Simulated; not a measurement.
# Tl4Pb2Hf2Al8, a composed functional: a self-consistent calculation at fixed positions

Program: an electronic-structure code (development build), plane waves with its own PAW datasets. The cell is a known structure type with other elements put in, at an estimated volume. It was generated, and needn't be a real material.

## Input

Lengths are in Å, energies in eV and positions fractional. Keys for the starting density, mixing and convergence are left out.

```yaml
crystal:
  lattice:
    - [0.0, 7.796975, 0.0]
    - [7.331791, -3.898487, 0.0]
    - [2.098638, 0.0, -6.004528]
  atoms:
    - { symbol: Tl, position: [0.62371, 0.49846, 0.76947] }
    - { symbol: Tl, position: [0.12525, 0.50154, 0.73053] }
    - { symbol: Tl, position: [0.37629, 0.50154, 0.23053] }
    - { symbol: Tl, position: [0.87475, 0.49846, 0.26947] }
    - { symbol: Pb, position: [0.62321, 0.0, 0.75] }
    - { symbol: Pb, position: [0.37679, 0.0, 0.25] }
    - { symbol: Hf, position: [0.12089, 0.0, 0.75] }
    - { symbol: Hf, position: [0.87911, 0.0, 0.25] }
    - { symbol: Al, position: [0.1977, 0.1916, 0.9972] }
    - { symbol: Al, position: [0.0061, 0.8084, 0.5028] }
    - { symbol: Al, position: [0.8023, 0.8084, 0.0028] }
    - { symbol: Al, position: [0.9939, 0.1916, 0.4972] }
    - { symbol: Al, position: [0.4434, 0.2138, 0.5362] }
    - { symbol: Al, position: [0.2296, 0.7862, 0.9638] }
    - { symbol: Al, position: [0.5566, 0.7862, 0.4638] }
    - { symbol: Al, position: [0.7704, 0.2138, 0.0362] }
kpoints:
  mp_grid: { grid: [3, 3, 3], shift: [0.0, 0.5, 0.0] }
magnetization:
  spin_polarized: false
scf:
  occupations: { method: fermi_dirac }
  lower_state_search: "off"
hamiltonian:
  pseudopotentials: { kind: paw }
  xc: { exchange: r2scan, correlation: pbe }
basis:
  ecutwfc: 500
```

## Result

- Free energy: -105435.6489 eV per cell, -6589.7281 eV per atom (its zero depends on the PAW datasets)
- Energy extrapolated to zero smearing: -105435.5153 eV per cell
- Valence electrons: 156
- k-points at the start of the run: 10
- Spin: not polarised

Electrons near each atom are the smooth valence density's integral over a sphere (radii in Å: Tl 1.40, Pb 1.40, Hf 1.40, Al 1.40). The spheres may overlap, only waves up to 11 Å⁻¹ are summed, and the values aren't ionic charges.

| Atom | Electrons |
|---|---|
| Tl 1 | 11.31 |
| Tl 2 | 11.31 |
| Tl 3 | 11.31 |
| Tl 4 | 11.31 |
| Pb 5 | 12.23 |
| Pb 6 | 12.23 |
| Hf 7 | 24.76 |
| Hf 8 | 24.76 |
| Al 9 | 2.32 |
| Al 10 | 2.32 |
| Al 11 | 2.32 |
| Al 12 | 2.32 |
| Al 13 | 2.19 |
| Al 14 | 2.19 |
| Al 15 | 2.19 |
| Al 16 | 2.19 |

Long-wave Fourier components of the smooth valence density, as its integral over the cell times exp(-iG·r), in electrons:

| h k l | d, Å | Re | Im |
|---|---|---|---|
| 0 1 0 | 6.921 | 32.1 | 0.00 |
| 1 0 0 | 6.793 | 19.4 | 0.00 |
| 1 -1 0 | 6.793 | 19.4 | 0.00 |
| 1 0 1 | 4.911 | 14.3 | 0.00 |
| 1 -1 -1 | 4.911 | -14.3 | 0.00 |
| 1 -1 1 | 4.176 | 18.2 | 0.00 |
| 1 0 -1 | 4.176 | -18.2 | 0.00 |
| 1 1 0 | 3.971 | 16.6 | 0.00 |
| 1 -2 0 | 3.971 | 16.6 | 0.00 |
| 2 -1 0 | 3.898 | 1.53 | 0.00 |
| 1 1 1 | 3.854 | 17.7 | 0.00 |
| 1 -2 -1 | 3.854 | -17.7 | 0.00 |
| 0 2 0 | 3.461 | 81.7 | 0.00 |
| 2 0 0 | 3.397 | 2.53 | 0.00 |

This state isn't known to be the ground state.
